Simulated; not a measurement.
# Fe2Cr4S8, PBE: a self-consistent calculation at fixed positions

Program: an electronic-structure code (development build), plane waves with its own PAW datasets. The cell is strained, with displaced atoms. It was generated, and needn't be a real material.

## Input

Lengths are in Å, energies in eV and positions fractional. Keys for the starting density, mixing and convergence are left out.

```yaml
crystal:
  lattice:
    - [-0.099525, 5.07444, 5.052169]
    - [4.808258, 0.164876, 4.787768]
    - [4.978381, 4.980162, -0.005247]
  atoms:
    - { symbol: Fe, position: [0.005353, 0.994828, 0.006911] }
    - { symbol: Fe, position: [0.248815, 0.237926, 0.25912] }
    - { symbol: Cr, position: [0.63582, 0.61902, 0.62652] }
    - { symbol: Cr, position: [0.132095, 0.62821, 0.617123] }
    - { symbol: Cr, position: [0.622327, 0.626203, 0.120347] }
    - { symbol: Cr, position: [0.627326, 0.105665, 0.629806] }
    - { symbol: S, position: [0.382924, 0.3784, 0.388614] }
    - { symbol: S, position: [0.410563, 0.865371, 0.856306] }
    - { symbol: S, position: [0.381744, 0.390671, 0.84982] }
    - { symbol: S, position: [0.86464, 0.406041, 0.866756] }
    - { symbol: S, position: [0.84101, 0.388277, 0.38449] }
    - { symbol: S, position: [0.876501, 0.857024, 0.871872] }
    - { symbol: S, position: [0.379401, 0.852224, 0.384918] }
    - { symbol: S, position: [0.87142, 0.8741, 0.394168] }
kpoints:
  mp_grid: { grid: [3, 4, 3], shift: [0.5, 0.5, 0.5] }
magnetization:
  spin_polarized: false
scf:
  occupations: { method: fermi_dirac }
  lower_state_search: "off"
hamiltonian:
  pseudopotentials: { kind: paw }
  xc: pbe
basis:
  ecutwfc: 420
```

## Result

- Free energy: -29692.1235 eV per cell, -2120.8660 eV per atom (its zero depends on the PAW datasets)
- Energy extrapolated to zero smearing: -29691.7163 eV per cell
- Valence electrons: 136
- k-points at the start of the run: 18
- Spin: not polarised

Electrons near each atom are the smooth valence density's integral over a sphere (radii in Å: Fe 1.40, Cr 1.40, S 1.32). The spheres may overlap, only waves up to 11 Å⁻¹ are summed, and the values aren't ionic charges.

| Atom | Electrons |
|---|---|
| Fe 1 | 15.73 |
| Fe 2 | 15.77 |
| Cr 3 | 13.56 |
| Cr 4 | 13.54 |
| Cr 5 | 13.53 |
| Cr 6 | 13.58 |
| S 7 | 5.44 |
| S 8 | 5.51 |
| S 9 | 5.39 |
| S 10 | 5.49 |
| S 11 | 5.41 |
| S 12 | 5.42 |
| S 13 | 5.55 |
| S 14 | 5.50 |

Long-wave Fourier components of the smooth valence density, as its integral over the cell times exp(-iG·r), in electrons:

| h k l | d, Å | Re | Im |
|---|---|---|---|
| 1 0 0 | 5.875 | -4.89 | 4.90 |
| 0 0 1 | 5.727 | -5.94 | 4.81 |
| 1 1 1 | 5.719 | -4.32 | -6.93 |
| 0 1 0 | 5.469 | -3.28 | 6.82 |
| 1 0 1 | 4.939 | -1.35 | -0.27 |
| 0 1 1 | 4.937 | -1.44 | -0.56 |
| 1 1 0 | 4.912 | -0.55 | -1.17 |
| 1 0 -1 | 3.582 | 25.2 | 2.21 |
| 2 1 1 | 3.579 | 25.1 | 2.41 |
| 1 1 2 | 3.521 | 24.9 | -0.24 |
| 1 -1 0 | 3.463 | 24.8 | -1.43 |
| 0 1 -1 | 3.394 | 24.5 | 1.95 |
| 1 2 1 | 3.390 | 24.6 | -1.38 |
| 2 1 0 | 3.051 | 25.9 | 22.8 |

This state isn't known to be the ground state.
